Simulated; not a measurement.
# PdLu, a composed functional: a self-consistent calculation at fixed positions

Program: an electronic-structure code (development build), plane waves with its own PAW datasets. The cell matches entry 1523057 of the Crystallography Open Database, at 1.008 times its volume per atom.

## Input

Lengths are in Å, energies in eV and positions fractional. Keys for the starting density, mixing and convergence are left out.

```yaml
crystal:
  lattice:
    - [3.430529, 0.0, 0.0]
    - [0.0, 3.430529, 0.0]
    - [0.0, 0.0, 3.430529]
  atoms:
    - { symbol: Pd, position: [0.5, 0.5, 0.5] }
    - { symbol: Lu, position: [0.0, 0.0, 0.0] }
kpoints:
  mp_grid: { grid: [5, 5, 5], shift: [0.5, 0.5, 0.5] }
magnetization:
  spin_polarized: false
scf:
  occupations: { method: fermi_dirac }
  lower_state_search: "off"
hamiltonian:
  pseudopotentials: { kind: paw }
  xc: { exchange: slater, correlation: pbe }
basis:
  ecutwfc: 420
```

## Result

- Free energy: -21204.9071 eV per cell, -10602.4536 eV per atom (its zero depends on the PAW datasets)
- Energy extrapolated to zero smearing: -21204.9048 eV per cell
- Valence electrons: 43
- k-points at the start of the run: 10
- Spin: not polarised

Electrons near each atom are the smooth valence density's integral over a sphere (radii in Å: Pd 1.40, Lu 1.40). The spheres may overlap, only waves up to 11 Å⁻¹ are summed, and the values aren't ionic charges.

| Atom | Electrons |
|---|---|
| Pd 1 | 17.26 |
| Lu 2 | 22.91 |

Long-wave Fourier components of the smooth valence density, as its integral over the cell times exp(-iG·r), in electrons:

| h k l | d, Å | Re | Im |
|---|---|---|---|
| 0 0 1 | 3.430 | 5.62 | 0.00 |
| 0 1 0 | 3.430 | 5.62 | 0.00 |
| 1 0 0 | 3.430 | 5.62 | 0.00 |
| 0 1 1 | 2.426 | 24.3 | 0.00 |
| 0 1 -1 | 2.426 | 24.3 | 0.00 |
| 1 0 1 | 2.426 | 24.3 | 0.00 |
| 1 0 -1 | 2.426 | 24.3 | 0.00 |
| 1 1 0 | 2.426 | 24.3 | 0.00 |
| 1 -1 0 | 2.426 | 24.3 | 0.00 |
| 1 1 1 | 1.981 | 5.29 | 0.00 |
| 1 1 -1 | 1.981 | 5.29 | 0.00 |
| 1 -1 1 | 1.981 | 5.29 | 0.00 |
| 1 -1 -1 | 1.981 | 5.29 | 0.00 |
| 0 0 2 | 1.715 | 16.1 | 0.00 |

This state isn't known to be the ground state.
